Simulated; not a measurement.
# O6La2Mo, a composed functional: a self-consistent calculation at fixed positions

Program: an electronic-structure code (development build), plane waves with its own PAW datasets. The cell is strained, with displaced atoms. It was generated, and needn't be a real material.

## Input

Lengths are in Å, energies in eV and positions fractional. Keys for the starting density, mixing and convergence are left out.

```yaml
crystal:
  lattice:
    - [-0.099391, 4.27961, -0.065807]
    - [4.009646, -0.099391, -0.013562]
    - [1.981644, 2.218778, -8.025496]
  atoms:
    - { symbol: O, position: [0.271769, 0.295388, 0.898656] }
    - { symbol: O, position: [0.633588, 0.21791, 0.140546] }
    - { symbol: O, position: [0.790218, 0.837955, 0.908524] }
    - { symbol: O, position: [0.160357, 0.6664, 0.140736] }
    - { symbol: O, position: [0.751115, 0.213001, 0.511334] }
    - { symbol: O, position: [0.230917, 0.775276, 0.501089] }
    - { symbol: La, position: [0.120216, 0.185073, 0.660667] }
    - { symbol: La, position: [0.816244, 0.848415, 0.359024] }
    - { symbol: Mo, position: [0.489959, 0.51861, 0.019698] }
kpoints:
  mp_grid: { grid: [3, 3, 1], shift: [0, 0, 0] }
magnetization:
  spin_polarized: false
scf:
  occupations: { method: fermi_dirac }
hamiltonian:
  pseudopotentials: { kind: paw }
  xc: { preset: r2scan0, exx: 0.178 }
basis:
  ecutwfc: 500
```

## Result

The hybrid ran on the mesh above. Its free energy and density were then corrected to a 5×5×3 mesh, by adding the change that an r2SCAN run showed between the two meshes.

- Free energy: -20915.9674 eV per cell, -2323.9964 eV per atom (its zero depends on the PAW datasets)
- Valence electrons: 72
- k-points at the start of the run: 5
- Spin: not polarised

Electrons near each atom are the smooth valence density's integral over a sphere (radii in Å: O 0.95, La 1.40, Mo 1.40). The spheres may overlap, only waves up to 11 Å⁻¹ are summed, and the values aren't ionic charges.

| Atom | Electrons |
|---|---|
| O 1 | 5.70 |
| O 2 | 5.93 |
| O 3 | 5.93 |
| O 4 | 5.86 |
| O 5 | 5.80 |
| O 6 | 5.76 |
| La 7 | 8.28 |
| La 8 | 8.33 |
| Mo 9 | 14.88 |

Long-wave Fourier components of the smooth valence density, as its integral over the cell times exp(-iG·r), in electrons:

| h k l | d, Å | Re | Im |
|---|---|---|---|
| 0 0 1 | 7.983 | 6.86 | -2.78 |
| 1 0 1 | 4.162 | -6.63 | 1.60 |
| 1 0 0 | 4.096 | -2.04 | 0.04 |
| 0 0 2 | 3.991 | 17.7 | -3.09 |
| 0 1 1 | 3.893 | -5.64 | 2.51 |
| 0 1 0 | 3.879 | -1.80 | -0.62 |
| 1 0 2 | 3.385 | -15.9 | 2.51 |
| 1 0 -1 | 3.282 | -17.1 | -4.92 |
| 0 1 2 | 3.213 | -13.7 | 7.59 |
| 0 1 -1 | 3.189 | -19.0 | -2.15 |
| 1 -1 0 | 2.996 | 6.40 | 3.12 |
| 1 1 1 | 2.855 | 5.46 | -0.30 |
| 1 -1 1 | 2.820 | 9.71 | 10.4 |
| 1 -1 -1 | 2.790 | 16.6 | -9.73 |

This state isn't known to be the ground state.
